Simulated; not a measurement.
# As2Cd2Ca, BLYP: a self-consistent calculation at fixed positions

Program: an electronic-structure code (development build), plane waves with its own PAW datasets. The cell matches entry 7221220 of the Crystallography Open Database, at 0.991 times its volume per atom.

## Input

Lengths are in Å, energies in eV and positions fractional. Keys for the starting density, mixing and convergence are left out.

```yaml
crystal:
  lattice:
    - [4.377035, 0.0, 0.0]
    - [-2.188518, 3.790626, 0.0]
    - [0.0, 0.0, 7.161152]
  atoms:
    - { symbol: As, position: [0.3333, 0.6667, 0.2382] }
    - { symbol: As, position: [0.6667, 0.3333, 0.7618] }
    - { symbol: Cd, position: [0.3333, 0.6667, 0.6331] }
    - { symbol: Cd, position: [0.6667, 0.3333, 0.3669] }
    - { symbol: Ca, position: [0.0, 0.0, 0.0] }
kpoints:
  mp_grid: { grid: [5, 5, 3], shift: [0.0, 0.0, 0.0] }
magnetization:
  spin_polarized: false
scf:
  occupations: { method: fermi_dirac }
  lower_state_search: "off"
hamiltonian:
  pseudopotentials: { kind: paw }
  xc: blyp
basis:
  ecutwfc: 420
```

## Result

- Free energy: -28099.1406 eV per cell, -5619.8281 eV per atom (its zero depends on the PAW datasets)
- Energy extrapolated to zero smearing: -28099.1383 eV per cell
- Valence electrons: 80
- k-points at the start of the run: 24
- Spin: not polarised

Electrons near each atom are the smooth valence density's integral over a sphere (radii in Å: As 1.40, Cd 1.40, Ca 1.40). The spheres may overlap, only waves up to 11 Å⁻¹ are summed, and the values aren't ionic charges.

| Atom | Electrons |
|---|---|
| As 1 | 14.20 |
| As 2 | 14.20 |
| Cd 3 | 18.79 |
| Cd 4 | 18.79 |
| Ca 5 | 8.43 |

Long-wave Fourier components of the smooth valence density, as its integral over the cell times exp(-iG·r), in electrons:

| h k l | d, Å | Re | Im |
|---|---|---|---|
| 0 0 1 | 7.161 | -13.9 | 0.00 |
| 0 1 0 | 3.791 | -20.3 | 0.00 |
| 1 0 0 | 3.791 | -20.3 | 0.00 |
| 1 -1 0 | 3.791 | -20.3 | 0.00 |
| 0 0 2 | 3.581 | -18.9 | 0.00 |
| 0 1 1 | 3.350 | 15.2 | 0.00 |
| 0 1 -1 | 3.350 | 14.7 | 0.00 |
| 1 0 1 | 3.350 | 14.7 | 0.00 |
| 1 0 -1 | 3.350 | 15.2 | 0.00 |
| 1 -1 1 | 3.350 | 15.2 | 0.00 |
| 1 -1 -1 | 3.350 | 14.7 | 0.00 |
| 0 1 2 | 2.603 | 38.4 | 0.00 |
| 0 1 -2 | 2.603 | -8.04 | 0.00 |
| 1 0 2 | 2.603 | -8.04 | 0.00 |

This state isn't known to be the ground state.
